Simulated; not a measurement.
# KBrO3, r2SCAN: a self-consistent calculation at fixed positions

Program: an electronic-structure code (development build), plane waves with its own PAW datasets. The cell is strained, with displaced atoms. It was generated, and needn't be a real material.

## Input

Lengths are in Å, energies in eV and positions fractional. Keys for the starting density, mixing and convergence are left out.

```yaml
crystal:
  lattice:
    - [4.464738, 0.070293, -0.055107]
    - [0.381568, 4.407623, -0.116358]
    - [0.261163, 0.17972, 4.377792]
  atoms:
    - { symbol: K, position: [0.966139, 0.001042, 0.968202] }
    - { symbol: Br, position: [0.50721, 0.507728, 0.513831] }
    - { symbol: O, position: [0.575385, 0.589858, 0.134511] }
    - { symbol: O, position: [0.128442, 0.604516, 0.604175] }
    - { symbol: O, position: [0.564523, 0.138988, 0.578274] }
kpoints:
  mp_grid: { grid: [4, 4, 4], shift: [0.0, 0.5, 0.0] }
magnetization:
  spin_polarized: false
scf:
  occupations: { method: cold, width: 0.0771 }
  lower_state_search: "off"
hamiltonian:
  pseudopotentials: { kind: paw }
  xc: r2scan
basis:
  ecutwfc: 500
```

## Result

- Free energy: -6036.1738 eV per cell, -1207.2348 eV per atom (its zero depends on the PAW datasets)
- Energy extrapolated to zero smearing: -6036.1738 eV per cell
- Valence electrons: 34
- k-points at the start of the run: 32
- Spin: not polarised

Electrons near each atom are the smooth valence density's integral over a sphere (radii in Å: K 1.40, Br 1.40, O 0.95). The spheres may overlap, only waves up to 11 Å⁻¹ are summed, and the values aren't ionic charges.

| Atom | Electrons |
|---|---|
| K 1 | 7.87 |
| Br 2 | 7.84 |
| O 3 | 5.68 |
| O 4 | 5.68 |
| O 5 | 5.76 |

Long-wave Fourier components of the smooth valence density, as the integral over the cell of the density times exp(-iG·r), in electrons:

| h k l | d, Å | Re | Im |
|---|---|---|---|
| 1 0 0 | 4.438 | -3.63 | 2.30 |
| 0 1 0 | 4.402 | -2.85 | 2.24 |
| 0 0 1 | 4.384 | -3.03 | 3.46 |
| 1 1 0 | 3.297 | 8.79 | 5.96 |
| 1 0 1 | 3.193 | 8.86 | 7.20 |
| 0 1 1 | 3.130 | 7.31 | 5.13 |
| 0 1 -1 | 3.083 | 3.53 | -0.54 |
| 1 0 -1 | 3.049 | 3.41 | -0.40 |
| 1 -1 0 | 2.978 | 3.32 | 0.15 |
| 1 1 1 | 2.694 | -1.90 | -9.17 |
| 1 1 -1 | 2.579 | 12.0 | -6.41 |
| 1 -1 1 | 2.487 | 11.5 | -3.62 |
| 1 -1 -1 | 2.440 | 10.2 | 7.90 |
| 2 0 0 | 2.219 | 8.48 | -7.49 |

This state isn't known to be the ground state.
